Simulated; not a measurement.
# OsK2O6H4V, a composed functional: a self-consistent calculation at fixed positions

Program: an electronic-structure code (development build), plane waves with its own PAW datasets. The cell is a crystal's, with a point defect. It was generated, and needn't be a real material.

## Input

Lengths are in Å, energies in eV and positions fractional. Keys for the starting density, mixing and convergence are left out.

```yaml
crystal:
  lattice:
    - [0.116042, 5.94013, 0.410979]
    - [5.454001, 0.116042, 0.038088]
    - [2.752915, 2.681643, -4.774484]
  atoms:
    - { symbol: Os, position: [0.49634, 0.510951, 0.997617] }
    - { symbol: K, position: [0.242374, 0.750753, 0.497586] }
    - { symbol: K, position: [0.748871, 0.251869, 0.496711] }
    - { symbol: O, position: [0.305188, 0.31543, 0.369973] }
    - { symbol: O, position: [0.686928, 0.681944, 0.630656] }
    - { symbol: O, position: [0.757381, 0.756303, 0.994087] }
    - { symbol: O, position: [0.753901, 0.253533, 0.99726] }
    - { symbol: O, position: [0.247, 0.245967, 0.006031] }
    - { symbol: O, position: [0.24977, 0.752713, 0.003535] }
    - { symbol: H, position: [0.871265, 0.878086, 0.003739] }
    - { symbol: H, position: [0.871193, 0.124266, 0.998635] }
    - { symbol: H, position: [0.121212, 0.129909, 0.001002] }
    - { symbol: H, position: [0.128607, 0.869931, 0.998856] }
    - { symbol: V, position: [0.166725, 0.171704, 0.663741] }
kpoints:
  mp_grid: { grid: [4, 4, 4], shift: [0.5, 0.5, 0.0] }
magnetization:
  spin_polarized: false
scf:
  occupations: { method: fermi_dirac }
  lower_state_search: "off"
hamiltonian:
  pseudopotentials: { kind: paw }
  xc: { exchange: r2scan, correlation: pbesol }
basis:
  ecutwfc: 500
```

## Result

- Free energy: -20896.9981 eV per cell, -1492.6427 eV per atom (its zero depends on the PAW datasets)
- Energy extrapolated to zero smearing: -20896.8231 eV per cell
- Valence electrons: 87
- k-points at the start of the run: 32
- Spin: not polarised

Electrons near each atom are the smooth valence density's integral over a sphere (radii in Å: Os 1.40, K 1.40, O 0.95, H 0.66, V 1.40). The spheres may overlap, only waves up to 11 Å⁻¹ are summed, and the values aren't ionic charges.

| Atom | Electrons |
|---|---|
| Os 1 | 15.48 |
| K 2 | 7.88 |
| K 3 | 7.86 |
| O 4 | 6.23 |
| O 5 | 5.70 |
| O 6 | 5.82 |
| O 7 | 5.87 |
| O 8 | 5.81 |
| O 9 | 5.95 |
| H 10 | 1.02 |
| H 11 | 1.10 |
| H 12 | 1.00 |
| H 13 | 1.17 |
| V 14 | 13.92 |

Long-wave Fourier components of the smooth valence density, as its integral over the cell times exp(-iG·r), in electrons:

| h k l | d, Å | Re | Im |
|---|---|---|---|
| 1 0 0 | 5.404 | -8.53 | -9.59 |
| 0 0 1 | 4.963 | 10.8 | 9.16 |
| 0 1 0 | 4.796 | -9.35 | -8.36 |
| 1 0 1 | 4.787 | -10.1 | 8.54 |
| 0 1 1 | 4.759 | -8.87 | 9.46 |
| 1 1 1 | 4.083 | 20.2 | -0.71 |
| 1 -1 0 | 3.925 | 19.8 | 0.96 |
| 1 1 0 | 3.324 | 10.3 | -8.20 |
| 1 -1 -1 | 3.214 | 10.1 | -6.97 |
| 1 0 -1 | 3.071 | -6.85 | 0.22 |
| 1 1 2 | 3.006 | 9.65 | 7.41 |
| 1 -1 1 | 2.959 | 9.19 | 8.32 |
| 2 0 1 | 2.947 | 17.9 | 2.35 |
| 0 1 -1 | 2.840 | -6.24 | 1.13 |

This state isn't known to be the ground state.
